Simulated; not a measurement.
# Rh2Dy2, PBE: a self-consistent calculation at fixed positions

Program: an electronic-structure code (development build), plane waves with its own PAW datasets. The cell is a known structure type with other elements put in, at an estimated volume. It was generated, and needn't be a real material.

## Input

Lengths are in Å, energies in eV and positions fractional. Keys for the starting density, mixing and convergence are left out.

```yaml
crystal:
  lattice:
    - [3.40202859, 0.0, 3.40202859]
    - [0.0, 3.40202859, 0.0]
    - [3.40202859, 0.0, -3.40202859]
  atoms:
    - { symbol: Rh, position: [0.0, 0.0, 0.0] }
    - { symbol: Rh, position: [0.5, 0.0, 0.5] }
    - { symbol: Dy, position: [0.0, 0.5, 0.5] }
    - { symbol: Dy, position: [0.5, 0.5, 0.0] }
kpoints:
  mp_grid: { grid: [4, 5, 4], shift: [0.5, 0.0, 0.5] }
magnetization:
  spin_polarized: true
scf:
  occupations: { method: fermi_dirac, width: 0.0339 }
hamiltonian:
  pseudopotentials: { kind: paw }
  xc: pbe
basis:
  ecutwfc: 420
```

## Result

- Free energy: -34019.4179 eV per cell, -8504.8545 eV per atom (its zero depends on the PAW datasets)
- Energy extrapolated to zero smearing: -34019.3935 eV per cell
- Valence electrons: 74
- k-points at the start of the run: 40 (the crystal's symmetry wasn't imposed)
- Spin: collinear
- Total spin moment of the cell: about 9.7 μB

Electrons near each atom are the smooth valence density's integral over a sphere (radii in Å: Rh 1.40, Dy 1.40). The spheres may overlap, only waves up to 11 Å⁻¹ are summed, and the values aren't ionic charges. The spin moments are the program's own, from other spheres that don't overlap.

| Atom | Electrons | Spin moment, μB |
|---|---|---|
| Rh 1 | 16.23 | 0.04 |
| Rh 2 | 16.23 | 0.04 |
| Dy 3 | 17.96 | 4.77 |
| Dy 4 | 17.96 | 4.77 |

Long-wave Fourier components of the smooth valence density, as its integral over the cell times exp(-iG·r), in electrons:

| h k l | d, Å | Re | Im |
|---|---|---|---|
| 0 1 0 | 3.402 | -3.69 | 0.00 |
| 1 0 1 | 3.402 | -3.68 | 0.00 |
| 1 0 -1 | 3.402 | -3.68 | 0.00 |
| 0 0 2 | 2.406 | 38.1 | 0.00 |
| 1 1 1 | 2.406 | 38.0 | 0.00 |
| 1 1 -1 | 2.406 | 38.0 | 0.00 |
| 1 -1 1 | 2.406 | 38.0 | 0.00 |
| 1 -1 -1 | 2.406 | 38.0 | 0.00 |
| 2 0 0 | 2.406 | 38.1 | 0.00 |
| 0 1 2 | 1.964 | -3.95 | 0.00 |
| 0 1 -2 | 1.964 | -3.95 | 0.00 |
| 2 1 0 | 1.964 | -3.95 | 0.00 |
| 2 -1 0 | 1.964 | -3.95 | 0.00 |
| 0 2 0 | 1.701 | 23.5 | 0.00 |

This state isn't known to be the ground state. An open f shell has many self-consistent states, and a run often ends in a higher one.
